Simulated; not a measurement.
# Si2LuPt2, r2SCAN: a self-consistent calculation at fixed positions

Program: an electronic-structure code (development build), plane waves with its own PAW datasets. The cell matches entry 1538219 of the Crystallography Open Database, at 0.966 times its volume per atom.

## Input

Lengths are in Å, energies in eV and positions fractional. Keys for the starting density, mixing and convergence are left out.

```yaml
crystal:
  lattice:
    - [-2.02406781, 2.02406781, 4.9122394]
    - [2.02406781, -2.02406781, 4.9122394]
    - [2.02406781, 2.02406781, -4.9122394]
  atoms:
    - { symbol: Si, position: [0.37, 0.37, 0.0] }
    - { symbol: Si, position: [0.63, 0.63, 0.0] }
    - { symbol: Lu, position: [0.0, 0.0, 0.0] }
    - { symbol: Pt, position: [0.75, 0.25, 0.5] }
    - { symbol: Pt, position: [0.25, 0.75, 0.5] }
kpoints:
  mp_grid: { grid: [5, 5, 6], shift: [0.5, 0.5, 0.5] }
magnetization:
  spin_polarized: false
scf:
  occupations: { method: fermi_dirac }
  lower_state_search: "off"
hamiltonian:
  pseudopotentials: { kind: paw }
  xc: r2scan
basis:
  ecutwfc: 500
```

## Result

- Free energy: -41099.9735 eV per cell, -8219.9947 eV per atom (its zero depends on the PAW datasets)
- Energy extrapolated to zero smearing: -41099.9323 eV per cell
- Valence electrons: 69
- k-points at the start of the run: 45
- Spin: not polarised

Electrons near each atom are the smooth valence density's integral over a sphere (radii in Å: Si 1.40, Lu 1.40, Pt 1.40). The spheres may overlap, only waves up to 11 Å⁻¹ are summed, and the values aren't ionic charges.

| Atom | Electrons |
|---|---|
| Si 1 | 4.16 |
| Si 2 | 4.16 |
| Lu 3 | 22.80 |
| Pt 4 | 17.54 |
| Pt 5 | 17.54 |

Long-wave Fourier components of the smooth valence density, as its integral over the cell times exp(-iG·r), in electrons:

| h k l | d, Å | Re | Im |
|---|---|---|---|
| 1 1 -1 | 4.912 | -8.60 | 0.00 |
| 0 1 0 | 3.743 | 16.8 | 0.00 |
| 0 1 -1 | 3.743 | 16.8 | 0.00 |
| 1 0 0 | 3.743 | 16.8 | 0.00 |
| 1 0 -1 | 3.743 | 16.8 | 0.00 |
| 0 0 1 | 2.862 | -2.38 | 0.00 |
| 1 -1 0 | 2.862 | -2.38 | 0.00 |
| 1 2 -2 | 2.546 | 16.3 | 0.00 |
| 1 2 -1 | 2.546 | 16.3 | 0.00 |
| 2 1 -2 | 2.546 | 16.3 | 0.00 |
| 2 1 -1 | 2.546 | 16.3 | 0.00 |
| 0 2 -1 | 2.473 | 32.6 | 0.00 |
| 1 1 0 | 2.473 | 32.6 | 0.00 |
| 1 1 -2 | 2.473 | 32.6 | 0.00 |

This state isn't known to be the ground state.
